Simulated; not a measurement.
# ScP, r2SCAN: a self-consistent calculation at fixed positions

Program: an electronic-structure code (development build), plane waves with its own PAW datasets. The cell is a known structure type with other elements put in, then strained and with its atoms displaced. It was generated, and needn't be a real material.

## Input

Lengths are in Å, energies in eV and positions fractional. Keys for the starting density, mixing and convergence are left out.

```yaml
crystal:
  lattice:
    - [-0.004054, 2.787834, 2.679932]
    - [2.732891, -0.055688, 2.731567]
    - [2.732716, 2.839293, -0.055513]
  atoms:
    - { symbol: Sc, position: [0.99958, 0.011692, 0.031624] }
    - { symbol: P, position: [0.491867, 0.646708, 0.398917] }
kpoints:
  mp_grid: { grid: [6, 6, 6], shift: [0.5, 0.5, 0.0] }
magnetization:
  spin_polarized: false
scf:
  occupations: { method: fermi_dirac, width: 0.0381 }
  lower_state_search: "off"
hamiltonian:
  pseudopotentials: { kind: paw }
  xc: r2scan
basis:
  ecutwfc: 500
```

## Result

- Free energy: -2902.4801 eV per cell, -1451.2400 eV per atom (its zero depends on the PAW datasets)
- Energy extrapolated to zero smearing: -2902.4801 eV per cell
- Valence electrons: 16
- k-points at the start of the run: 108
- Spin: not polarised

Electrons near each atom are the smooth valence density's integral over a sphere (radii in Å: Sc 1.40, P 1.39). The spheres may overlap, only waves up to 11 Å⁻¹ are summed, and the values aren't ionic charges.

| Atom | Electrons |
|---|---|
| Sc 1 | 9.54 |
| P 2 | 4.69 |

Long-wave Fourier components of the smooth valence density, as the integral over the cell of the density times exp(-iG·r), in electrons:

| h k l | d, Å | Re | Im |
|---|---|---|---|
| 0 1 0 | 3.237 | 5.37 | 1.32 |
| 0 0 1 | 3.237 | 4.79 | -2.69 |
| 1 0 0 | 3.159 | 4.45 | -0.09 |
| 1 1 1 | 3.153 | 4.27 | -1.25 |
| 1 0 1 | 2.840 | 7.09 | -0.12 |
| 0 1 1 | 2.735 | 6.99 | -1.97 |
| 1 1 0 | 2.732 | 6.62 | -1.53 |
| 0 1 -1 | 2.008 | 4.04 | 0.22 |
| 1 -1 0 | 1.971 | 4.11 | 0.51 |
| 1 1 2 | 1.968 | 3.77 | -1.70 |
| 1 0 -1 | 1.934 | 3.94 | 0.66 |
| 2 1 1 | 1.932 | 3.84 | -1.06 |
| 1 2 1 | 1.931 | 3.70 | -1.48 |
| 1 -1 1 | 1.719 | 3.27 | -0.30 |

This state isn't known to be the ground state.
